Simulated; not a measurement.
# Zr2I6, Hartree-Fock: a self-consistent calculation at fixed positions

Program: an electronic-structure code (development build), plane waves with its own PAW datasets. The cell is strained, with displaced atoms. It was generated, and needn't be a real material.

## Input

Lengths are in Å, energies in eV and positions fractional. Keys for the starting density, mixing and convergence are left out.

```yaml
crystal:
  lattice:
    - [3.757264, 6.074987, -0.041063]
    - [-3.462305, 5.904692, -0.085753]
    - [0.040929, -0.067057, 6.6467]
  atoms:
    - { symbol: Zr, position: [0.987573, 0.016444, 0.975573] }
    - { symbol: Zr, position: [0.080479, 0.981184, 0.540731] }
    - { symbol: I, position: [0.276174, 0.672481, 0.216668] }
    - { symbol: I, position: [0.325208, 0.016146, 0.810334] }
    - { symbol: I, position: [0.000626, 0.331875, 0.250583] }
    - { symbol: I, position: [0.71438, 0.306412, 0.720583] }
    - { symbol: I, position: [0.683263, 0.963901, 0.203964] }
    - { symbol: I, position: [0.036842, 0.626776, 0.757934] }
kpoints:
  mp_grid: { grid: [2, 2, 2], shift: [0, 0, 0] }
magnetization:
  spin_polarized: false
scf:
  occupations: { method: fermi_dirac }
hamiltonian:
  pseudopotentials: { kind: paw }
  xc: hf
basis:
  ecutwfc: 420
```

## Result

The hybrid ran on the mesh above. Its free energy and density were then corrected to a 3×3×3 mesh, by adding the change that a PBE run showed between the two meshes.

- Free energy: -52983.5893 eV per cell, -6622.9487 eV per atom (its zero depends on the PAW datasets)
- Valence electrons: 126
- k-points at the start of the run: 8
- Spin: not polarised

Electrons near each atom are the smooth valence density's integral over a sphere (radii in Å: Zr 1.40, I 1.40). The spheres may overlap, only waves up to 11 Å⁻¹ are summed, and the values aren't ionic charges.

| Atom | Electrons |
|---|---|
| Zr 1 | 9.97 |
| Zr 2 | 9.89 |
| I 3 | 15.26 |
| I 4 | 15.34 |
| I 5 | 15.22 |
| I 6 | 15.27 |
| I 7 | 15.20 |
| I 8 | 15.21 |

Long-wave Fourier components of the smooth valence density, as the integral over the cell of the density times exp(-iG·r), in electrons:

| h k l | d, Å | Re | Im |
|---|---|---|---|
| 0 0 1 | 6.645 | 11.2 | 3.51 |
| 1 0 0 | 6.314 | 29.0 | -7.14 |
| 0 1 0 | 6.050 | 18.5 | -1.06 |
| 1 1 0 | 5.984 | 15.1 | -1.75 |
| 1 0 1 | 4.578 | -0.87 | 0.09 |
| 1 0 -1 | 4.577 | -2.98 | -3.44 |
| 0 1 -1 | 4.522 | 1.32 | 1.74 |
| 1 1 -1 | 4.494 | -8.49 | -1.17 |
| 0 1 1 | 4.426 | 14.4 | 5.86 |
| 1 1 1 | 4.401 | 0.05 | 8.01 |
| 1 -1 0 | 3.606 | -28.3 | 2.37 |
| 2 1 0 | 3.565 | -8.61 | -4.29 |
| 1 2 0 | 3.421 | -24.4 | -7.67 |
| 0 0 2 | 3.323 | -48.2 | -7.00 |

This state isn't known to be the ground state.
